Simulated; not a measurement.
# CdCrF6, r2SCAN: a self-consistent calculation at fixed positions

Program: an electronic-structure code (development build), plane waves with its own PAW datasets. The cell is strained, with displaced atoms. It was generated, and needn't be a real material.

## Input

Lengths are in Å, energies in eV and positions fractional. Keys for the starting density, mixing and convergence are left out.

```yaml
crystal:
  lattice:
    - [2.567509, 4.465051, -0.030192]
    - [-2.691128, 4.536423, -0.006125]
    - [0.019239, -3.01963, 4.785705]
  atoms:
    - { symbol: Cd, position: [0.490187, 0.502931, 0.49441] }
    - { symbol: Cr, position: [0.978245, 0.998004, 0.983019] }
    - { symbol: F, position: [0.178888, 0.679735, 0.7614] }
    - { symbol: F, position: [0.908972, 0.240386, 0.789039] }
    - { symbol: F, position: [0.605174, 0.929438, 0.739434] }
    - { symbol: F, position: [0.785777, 0.346242, 0.206666] }
    - { symbol: F, position: [0.067253, 0.787927, 0.237706] }
    - { symbol: F, position: [0.387549, 0.097954, 0.255152] }
kpoints:
  mp_grid: { grid: [4, 4, 4], shift: [0.0, 0.5, 0.0] }
magnetization:
  spin_polarized: false
scf:
  occupations: { method: fermi_dirac }
  lower_state_search: "off"
hamiltonian:
  pseudopotentials: { kind: paw }
  xc: r2scan
basis:
  ecutwfc: 500
```

## Result

- Free energy: -16511.1488 eV per cell, -2063.8936 eV per atom (its zero depends on the PAW datasets)
- Energy extrapolated to zero smearing: -16510.9802 eV per cell
- Valence electrons: 76
- k-points at the start of the run: 32
- Spin: not polarised

Electrons near each atom are the smooth valence density's integral over a sphere (radii in Å: Cd 1.40, Cr 1.40, F 0.96). The spheres may overlap, only waves up to 11 Å⁻¹ are summed, and the values aren't ionic charges.

| Atom | Electrons |
|---|---|
| Cd 1 | 18.54 |
| Cr 2 | 14.75 |
| F 3 | 6.76 |
| F 4 | 6.72 |
| F 5 | 6.71 |
| F 6 | 6.73 |
| F 7 | 6.69 |
| F 8 | 6.70 |

Long-wave Fourier components of the smooth valence density, as its integral over the cell times exp(-iG·r), in electrons:

| h k l | d, Å | Re | Im |
|---|---|---|---|
| 0 0 1 | 4.773 | -1.72 | 0.55 |
| 0 1 0 | 4.380 | 1.38 | -0.20 |
| 1 1 -1 | 4.303 | -0.60 | -1.28 |
| 1 0 0 | 4.266 | 0.15 | 1.54 |
| 0 1 -1 | 3.860 | 28.7 | -3.98 |
| 1 0 -1 | 3.822 | 30.4 | 1.81 |
| 1 1 0 | 3.796 | 28.5 | 3.07 |
| 0 1 1 | 2.829 | 16.3 | -0.35 |
| 1 1 -2 | 2.813 | 19.4 | -2.60 |
| 1 0 1 | 2.782 | 21.5 | 5.30 |
| 1 2 -1 | 2.636 | 9.29 | 0.98 |
| 1 -1 0 | 2.628 | 3.86 | -0.84 |
| 2 1 -1 | 2.575 | 7.81 | 2.32 |
| 1 0 -2 | 2.427 | -9.24 | -1.61 |

This state isn't known to be the ground state.
